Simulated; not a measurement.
# In2F6, r2SCAN: a self-consistent calculation at fixed positions

Program: an electronic-structure code (development build), plane waves with its own PAW datasets. The cell matches entry 1535574 of the Crystallography Open Database, at 1.008 times its volume per atom.

## Input

Lengths are in Å, energies in eV and positions fractional. Keys for the starting density, mixing and convergence are left out.

```yaml
crystal:
  lattice:
    - [5.42497, 0.0, 0.0]
    - [-2.712485, 4.698165, 0.0]
    - [-2.712485, 1.566055, 4.805495]
  atoms:
    - { symbol: In, position: [0.0, 0.0, 0.0] }
    - { symbol: In, position: [0.5, 0.5, 0.5] }
    - { symbol: F, position: [0.8584, 0.75, 0.75] }
    - { symbol: F, position: [0.25, 0.3584, 0.75] }
    - { symbol: F, position: [0.6416, 0.1416, 0.75] }
    - { symbol: F, position: [0.1416, 0.25, 0.25] }
    - { symbol: F, position: [0.75, 0.6416, 0.25] }
    - { symbol: F, position: [0.3584, 0.8584, 0.25] }
kpoints:
  mp_grid: { grid: [4, 4, 4], shift: [0.0, 0.0, 0.0] }
magnetization:
  spin_polarized: false
scf:
  occupations: { method: gaussian, width: 0.1564 }
  lower_state_search: "off"
hamiltonian:
  pseudopotentials: { kind: paw }
  xc: r2scan
basis:
  ecutwfc: 500
```

## Result

- Free energy: -16087.1712 eV per cell, -2010.8964 eV per atom (its zero depends on the PAW datasets)
- Energy extrapolated to zero smearing: -16087.1712 eV per cell
- Valence electrons: 68
- k-points at the start of the run: 13
- Spin: not polarised

Electrons near each atom are the smooth valence density's integral over a sphere (radii in Å: In 1.40, F 0.96). The spheres may overlap, only waves up to 11 Å⁻¹ are summed, and the values aren't ionic charges.

| Atom | Electrons |
|---|---|
| In 1 | 11.67 |
| In 2 | 11.67 |
| F 3 | 6.77 |
| F 4 | 6.77 |
| F 5 | 6.77 |
| F 6 | 6.77 |
| F 7 | 6.77 |
| F 8 | 6.77 |

Long-wave Fourier components of the smooth valence density, as its integral over the cell times exp(-iG·r), in electrons:

| h k l | d, Å | Re | Im |
|---|---|---|---|
| 0 1 1 | 3.936 | 24.6 | 0.00 |
| 1 0 -1 | 3.936 | 24.6 | 0.00 |
| 1 -1 0 | 3.936 | 24.6 | 0.00 |
| 1 -1 -2 | 2.860 | 8.40 | 0.00 |
| 0 1 -1 | 2.860 | 8.40 | 0.00 |
| 1 0 1 | 2.860 | 8.40 | 0.00 |
| 2 -1 -1 | 2.712 | -0.22 | 0.00 |
| 1 1 0 | 2.712 | -0.22 | 0.00 |
| 1 -2 -1 | 2.712 | -0.22 | 0.00 |
| 0 0 2 | 2.403 | -16.3 | 0.00 |
| 2 -1 0 | 2.362 | 21.1 | 0.00 |
| 2 -1 -2 | 2.362 | -21.1 | 0.00 |
| 1 1 1 | 2.362 | -21.1 | 0.00 |
| 1 1 -1 | 2.362 | 21.1 | 0.00 |

This state isn't known to be the ground state.
